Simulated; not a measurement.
# CdSnNa2S4, r2SCAN with spin-orbit coupling: a self-consistent calculation at fixed positions

Program: an electronic-structure code (development build), plane waves with its own PAW datasets. The cell is strained, with displaced atoms. It was generated, and needn't be a real material.

## Input

Lengths are in Å, energies in eV and positions fractional. Keys for the starting density, mixing and convergence are left out.

```yaml
crystal:
  lattice:
    - [4.646171, 4.730796, -0.003378]
    - [4.675638, -4.759828, -0.014317]
    - [4.676949, -0.019968, -4.657755]
  atoms:
    - { symbol: Cd, position: [0.039902, 0.02534, 0.492498] }
    - { symbol: Sn, position: [0.234845, 0.775412, 0.026695] }
    - { symbol: Na, position: [0.809662, 0.201383, 0.042622] }
    - { symbol: Na, position: [0.541913, 0.465254, 0.488497] }
    - { symbol: S, position: [0.610683, 0.872585, 2.4e-05] }
    - { symbol: S, position: [0.15048, 0.348852, 0.027404] }
    - { symbol: S, position: [0.343811, 0.1249, 0.532095] }
    - { symbol: S, position: [0.930102, 0.693854, 0.408575] }
kpoints:
  mp_grid: { grid: [4, 4, 4], shift: [0.0, 0.5, 0.0] }
magnetization:
  noncollinear: true
  spin_orbit: true
scf:
  occupations: { method: fermi_dirac, width: 0.0447 }
hamiltonian:
  pseudopotentials: { kind: paw_fr }
  xc: r2scan
basis:
  ecutwfc: 500
```

## Result

- Free energy: -20892.8631 eV per cell, -2611.6079 eV per atom (its zero depends on the PAW datasets)
- Energy extrapolated to zero smearing: -20892.8631 eV per cell
- Valence electrons: 76
- k-points at the start of the run: 32
- Spin: spinor wavefunctions, with every site's spin moment under 0.01 μB

Electrons near each atom are the smooth valence density's integral over a sphere (radii in Å: Cd 1.40, Sn 1.40, Na 1.40, S 1.32). The spheres may overlap, only waves up to 11 Å⁻¹ are summed, and the values aren't ionic charges.

| Atom | Electrons |
|---|---|
| Cd 1 | 18.86 |
| Sn 2 | 12.44 |
| Na 3 | 8.35 |
| Na 4 | 8.41 |
| S 5 | 5.31 |
| S 6 | 5.33 |
| S 7 | 5.43 |
| S 8 | 5.62 |

Long-wave Fourier components of the smooth valence density, as the integral over the cell of the density times exp(-iG·r), in electrons:

| h k l | d, Å | Re | Im |
|---|---|---|---|
| 0 1 1 | 5.434 | -4.60 | 8.22 |
| 0 1 0 | 5.406 | 15.8 | -0.23 |
| 1 0 1 | 5.404 | -5.94 | -4.90 |
| 1 0 0 | 5.392 | 13.8 | -8.93 |
| 1 -1 0 | 4.745 | 9.36 | -3.00 |
| 1 1 1 | 4.661 | -5.71 | 0.08 |
| 0 0 1 | 4.649 | -5.58 | -7.41 |
| 0 2 1 | 3.336 | -33.3 | 14.6 |
| 1 -1 -1 | 3.325 | -33.8 | 16.7 |
| 1 -1 1 | 3.317 | -34.0 | 19.7 |
| 2 0 1 | 3.315 | -32.0 | 2.92 |
| 1 1 2 | 3.300 | 22.1 | -10.9 |
| 1 1 0 | 3.283 | 24.0 | -5.80 |
| 1 -2 -1 | 2.860 | -18.1 | -3.64 |

This state isn't known to be the ground state.
